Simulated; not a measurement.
# Zn2Al4O8, PBE: a self-consistent calculation at fixed positions

Program: an electronic-structure code (development build), plane waves with its own PAW datasets. The cell is strained, with displaced atoms. It was generated, and needn't be a real material.

## Input

Lengths are in Å, energies in eV and positions fractional. Keys for the starting density, mixing and convergence are left out.

```yaml
crystal:
  lattice:
    - [-0.00545, 4.096056, 4.026199]
    - [4.090748, 0.005708, 4.015041]
    - [4.034603, 4.028753, 0.061852]
  atoms:
    - { symbol: Zn, position: [0.126572, 0.113391, 0.118335] }
    - { symbol: Zn, position: [0.871342, 0.859461, 0.884579] }
    - { symbol: Al, position: [0.477532, 0.501402, 0.516841] }
    - { symbol: Al, position: [0.978969, 0.525977, 0.495582] }
    - { symbol: Al, position: [0.510724, 0.506359, 0.990176] }
    - { symbol: Al, position: [0.504049, 0.00834, 0.491099] }
    - { symbol: O, position: [0.254197, 0.274545, 0.270943] }
    - { symbol: O, position: [0.309621, 0.733768, 0.743256] }
    - { symbol: O, position: [0.267679, 0.254017, 0.699162] }
    - { symbol: O, position: [0.742913, 0.283083, 0.737777] }
    - { symbol: O, position: [0.710547, 0.262886, 0.259171] }
    - { symbol: O, position: [0.723106, 0.737117, 0.744493] }
    - { symbol: O, position: [0.269761, 0.693965, 0.269219] }
    - { symbol: O, position: [0.73216, 0.732754, 0.296693] }
kpoints:
  mp_grid: { grid: [4, 4, 4], shift: [0.0, 0.5, 0.0] }
magnetization:
  spin_polarized: false
scf:
  occupations: { method: fermi_dirac }
  lower_state_search: "off"
hamiltonian:
  pseudopotentials: { kind: paw }
  xc: pbe
basis:
  ecutwfc: 420
```

## Result

- Free energy: -13343.1573 eV per cell, -953.0827 eV per atom (its zero depends on the PAW datasets)
- Energy extrapolated to zero smearing: -13343.1573 eV per cell
- Valence electrons: 84
- k-points at the start of the run: 32
- Spin: not polarised

Electrons near each atom are the smooth valence density's integral over a sphere (radii in Å: Zn 1.40, Al 1.40, O 0.95). The spheres may overlap, only waves up to 11 Å⁻¹ are summed, and the values aren't ionic charges.

| Atom | Electrons |
|---|---|
| Zn 1 | 11.82 |
| Zn 2 | 11.87 |
| Al 3 | 3.79 |
| Al 4 | 4.01 |
| Al 5 | 4.32 |
| Al 6 | 4.10 |
| O 7 | 5.83 |
| O 8 | 5.90 |
| O 9 | 5.89 |
| O 10 | 5.84 |
| O 11 | 5.87 |
| O 12 | 5.93 |
| O 13 | 5.90 |
| O 14 | 5.90 |

Long-wave Fourier components of the smooth valence density, as the integral over the cell of the density times exp(-iG·r), in electrons:

| h k l | d, Å | Re | Im |
|---|---|---|---|
| 1 0 0 | 4.694 | 4.62 | 0.34 |
| 1 1 1 | 4.687 | -3.51 | -1.27 |
| 0 1 0 | 4.677 | 5.18 | 1.08 |
| 0 0 1 | 4.591 | 6.33 | -0.01 |
| 0 1 1 | 4.065 | 0.54 | 1.68 |
| 1 0 1 | 4.059 | 0.43 | -0.30 |
| 1 1 0 | 3.989 | -0.59 | -0.92 |
| 1 -1 0 | 2.894 | 17.8 | 0.73 |
| 2 1 1 | 2.871 | -18.1 | -1.98 |
| 1 2 1 | 2.865 | -17.5 | -2.82 |
| 1 1 2 | 2.850 | -17.7 | -0.50 |
| 1 0 -1 | 2.829 | 17.5 | 1.79 |
| 0 1 -1 | 2.819 | 17.4 | 0.85 |
| 2 0 1 | 2.464 | -10.0 | 0.44 |

This state isn't known to be the ground state.
